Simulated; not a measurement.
# PrPd5, PBEsol: a self-consistent calculation at fixed positions

Program: an electronic-structure code (development build), plane waves with its own PAW datasets. The cell is a known structure type with other elements put in, at an estimated volume. It was generated, and needn't be a real material.

## Input

Lengths are in Å, energies in eV and positions fractional. Keys for the starting density, mixing and convergence are left out.

```yaml
crystal:
  lattice:
    - [2.629317, 4.554107, 0.0]
    - [-2.629317, 4.554107, 0.0]
    - [0.0, 0.0, 4.311726]
  atoms:
    - { symbol: Pr, position: [0.0, 0.0, 0.0] }
    - { symbol: Pd, position: [0.5, 0.5, 0.5] }
    - { symbol: Pd, position: [0.5, 0.0, 0.5] }
    - { symbol: Pd, position: [0.0, 0.5, 0.5] }
    - { symbol: Pd, position: [0.3333, 0.3334, 0.0] }
    - { symbol: Pd, position: [0.6666, 0.6667, 0.0] }
kpoints:
  mp_grid: { grid: [4, 4, 4], shift: [0.0, 0.0, 0.5] }
magnetization:
  spin_polarized: false
scf:
  occupations: { method: fermi_dirac, width: 0.0252 }
  lower_state_search: "off"
hamiltonian:
  pseudopotentials: { kind: paw }
  xc: pbesol
basis:
  ecutwfc: 420
```

## Result

- Free energy: -41376.8784 eV per cell, -6896.1464 eV per atom (its zero depends on the PAW datasets)
- Energy extrapolated to zero smearing: -41376.8472 eV per cell
- Valence electrons: 103
- k-points at the start of the run: 14
- Spin: not polarised

Electrons near each atom are the smooth valence density's integral over a sphere (radii in Å: Pr 1.40, Pd 1.40). The spheres may overlap, only waves up to 11 Å⁻¹ are summed, and the values aren't ionic charges.

| Atom | Electrons |
|---|---|
| Pr 1 | 10.36 |
| Pd 2 | 17.51 |
| Pd 3 | 17.52 |
| Pd 4 | 17.52 |
| Pd 5 | 17.50 |
| Pd 6 | 17.50 |

Long-wave Fourier components of the smooth valence density, as the integral over the cell of the density times exp(-iG·r), in electrons:

| h k l | d, Å | Re | Im |
|---|---|---|---|
| 0 1 0 | 4.554 | -20.9 | 0.00 |
| 1 0 0 | 4.554 | -20.9 | 0.00 |
| 1 1 0 | 4.554 | -20.9 | 0.00 |
| 0 0 1 | 4.312 | -6.07 | 0.00 |
| 0 1 1 | 3.131 | 5.89 | 0.00 |
| 0 1 -1 | 3.131 | 5.89 | 0.00 |
| 1 0 1 | 3.131 | 5.89 | 0.00 |
| 1 0 -1 | 3.131 | 5.89 | 0.00 |
| 1 1 1 | 3.131 | 5.90 | 0.00 |
| 1 1 -1 | 3.131 | 5.90 | 0.00 |
| 1 -1 0 | 2.629 | 14.7 | 0.01 |
| 1 2 0 | 2.629 | 14.7 | -0.01 |
| 2 1 0 | 2.629 | 14.7 | 0.01 |
| 0 2 0 | 2.277 | 20.9 | 0.01 |

This state isn't known to be the ground state. Spin polarisation was switched off, and a magnetic state may lie much lower.
